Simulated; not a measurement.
# Sr4Zn2N4, a composed functional: a self-consistent calculation at fixed positions

Program: an electronic-structure code (development build), plane waves with its own PAW datasets. The cell is strained, with displaced atoms. It was generated, and needn't be a real material.

## Input

Lengths are in Å, energies in eV and positions fractional. Keys for the starting density, mixing and convergence are left out.

```yaml
crystal:
  lattice:
    - [0.00552, 7.855657, -0.016417]
    - [3.918228, 0.00276, 0.009475]
    - [1.944605, 1.979059, -6.566265]
  atoms:
    - { symbol: Sr, position: [0.180254, 0.332916, 0.330719] }
    - { symbol: Sr, position: [0.674596, 0.352907, 0.312839] }
    - { symbol: Sr, position: [0.335756, 0.683477, 0.682899] }
    - { symbol: Sr, position: [0.831576, 0.650418, 0.681475] }
    - { symbol: Zn, position: [0.997748, 0.98972, 0.997961] }
    - { symbol: Zn, position: [0.486807, 0.995204, 0.008366] }
    - { symbol: "N", position: [0.07018, 0.11758, 0.715083] }
    - { symbol: "N", position: [0.562446, 0.165132, 0.718087] }
    - { symbol: "N", position: [0.423528, 0.882749, 0.294625] }
    - { symbol: "N", position: [0.93153, 0.853099, 0.287328] }
kpoints:
  mp_grid: { grid: [3, 5, 3], shift: [0.5, 0.5, 0.0] }
magnetization:
  spin_polarized: false
scf:
  occupations: { method: gaussian, width: 0.0265 }
  lower_state_search: "off"
hamiltonian:
  pseudopotentials: { kind: paw }
  xc: { exchange: pbe, correlation: lda }
basis:
  ecutwfc: 420
```

## Result

- Free energy: -22622.0997 eV per cell, -2262.2100 eV per atom (its zero depends on the PAW datasets)
- Energy extrapolated to zero smearing: -22622.0997 eV per cell
- Valence electrons: 84
- k-points at the start of the run: 23
- Spin: not polarised

Electrons near each atom are the smooth valence density's integral over a sphere (radii in Å: Sr 1.40, Zn 1.40, N 1.02). The spheres may overlap, only waves up to 11 Å⁻¹ are summed, and the values aren't ionic charges.

| Atom | Electrons |
|---|---|
| Sr 1 | 8.11 |
| Sr 2 | 8.06 |
| Sr 3 | 8.10 |
| Sr 4 | 8.08 |
| Zn 5 | 11.82 |
| Zn 6 | 11.76 |
| N 7 | 4.78 |
| N 8 | 4.74 |
| N 9 | 4.78 |
| N 10 | 4.74 |

Long-wave Fourier components of the smooth valence density, as the integral over the cell of the density times exp(-iG·r), in electrons:

| h k l | d, Å | Re | Im |
|---|---|---|---|
| 1 0 0 | 7.518 | -0.40 | -1.25 |
| 0 0 1 | 6.567 | 3.40 | -0.12 |
| 1 0 1 | 5.859 | 0.09 | 0.79 |
| 1 0 -1 | 4.359 | -0.14 | -0.46 |
| 2 0 1 | 3.768 | 16.7 | 2.55 |
| 0 1 0 | 3.760 | 17.4 | 0.97 |
| 2 0 0 | 3.759 | 16.4 | 3.15 |
| 0 1 1 | 3.750 | 15.7 | 0.57 |
| 1 -1 0 | 3.476 | 0.18 | -3.94 |
| 1 1 1 | 3.476 | 1.17 | 2.37 |
| 1 0 2 | 3.392 | 1.47 | -0.09 |
| 0 0 2 | 3.283 | -9.88 | 0.26 |
| 1 1 0 | 3.259 | 0.38 | -1.56 |
| 1 -1 -1 | 3.246 | -0.33 | -0.76 |

This state isn't known to be the ground state.
